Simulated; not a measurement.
# O6Ga2In2, a composed functional: a self-consistent calculation at fixed positions

Program: an electronic-structure code (development build), plane waves with its own PAW datasets. The cell is a slab in vacuum. It was generated, and needn't be a real material.

## Input

Lengths are in Å, energies in eV and positions fractional. Keys for the starting density, mixing and convergence are left out.

```yaml
crystal:
  lattice:
    - [11.783357, 0.0, 0.0]
    - [0.017987, 3.283808, 0.0]
    - [0.0, 0.0, 18.96914126]
  atoms:
    - { symbol: O, position: [0.085969, 0.740156, 0.54933414] }
    - { symbol: O, position: [0.595421, 0.748408, 0.45045539] }
    - { symbol: O, position: [0.420138, 0.72815, 0.55190381] }
    - { symbol: O, position: [0.917594, 0.762016, 0.44809619] }
    - { symbol: O, position: [0.25453, 0.213355, 0.49969896] }
    - { symbol: O, position: [0.750845, 0.260627, 0.50388526] }
    - { symbol: Ga, position: [0.24869, 0.758096, 0.54811475] }
    - { symbol: Ga, position: [0.754402, 0.73812, 0.45417053] }
    - { symbol: In, position: [0.999937, 0.254331, 0.5030761] }
    - { symbol: In, position: [0.495993, 0.234608, 0.50372839] }
kpoints:
  mp_grid: { grid: [2, 6, 1], shift: [0.5, 0.0, 0.0] }
magnetization:
  spin_polarized: false
scf:
  occupations: { method: fermi_dirac }
  lower_state_search: "off"
hamiltonian:
  pseudopotentials: { kind: paw }
  xc: { exchange: { slater: 0.12, b88: 0.88 }, correlation: pbe }
efield:
  axis: 3
  dipole_correction: true
basis:
  ecutwfc: 420
```

## Result

- Free energy: -22132.5095 eV per cell, -2213.2510 eV per atom (its zero depends on the PAW datasets)
- Energy extrapolated to zero smearing: -22132.5061 eV per cell
- Valence electrons: 88
- k-points at the start of the run: 6
- Spin: not polarised

Electrons near each atom are the smooth valence density's integral over a sphere (radii in Å: O 0.95, Ga 1.40, In 1.40). The spheres may overlap, only waves up to 11 Å⁻¹ are summed, and the values aren't ionic charges.

| Atom | Electrons |
|---|---|
| O 1 | 5.66 |
| O 2 | 5.61 |
| O 3 | 5.66 |
| O 4 | 5.63 |
| O 5 | 5.67 |
| O 6 | 5.64 |
| Ga 7 | 12.85 |
| Ga 8 | 12.92 |
| In 9 | 11.44 |
| In 10 | 11.44 |

Long-wave Fourier components of the smooth valence density, as its integral over the cell times exp(-iG·r), in electrons:

| h k l | d, Å | Re | Im |
|---|---|---|---|
| 0 0 1 | 18.969 | -84.6 | 0.82 |
| 1 0 0 | 11.783 | 0.43 | 0.14 |
| 1 0 1 | 10.009 | 10.3 | -0.55 |
| 1 0 -1 | 10.009 | -11.2 | 0.22 |
| 0 0 2 | 9.485 | 75.3 | -1.54 |
| 1 0 2 | 7.388 | -19.6 | 0.92 |
| 1 0 -2 | 7.388 | 20.3 | -0.45 |
| 0 0 3 | 6.323 | -61.5 | 2.09 |
| 2 0 0 | 5.892 | -1.78 | 0.72 |
| 2 0 1 | 5.627 | 1.65 | -0.31 |
| 2 0 -1 | 5.627 | 1.37 | -1.05 |
| 1 0 3 | 5.572 | 26.1 | -1.16 |
| 1 0 -3 | 5.572 | -26.6 | 0.51 |
| 2 0 2 | 5.005 | -0.97 | -0.16 |

This state isn't known to be the ground state.
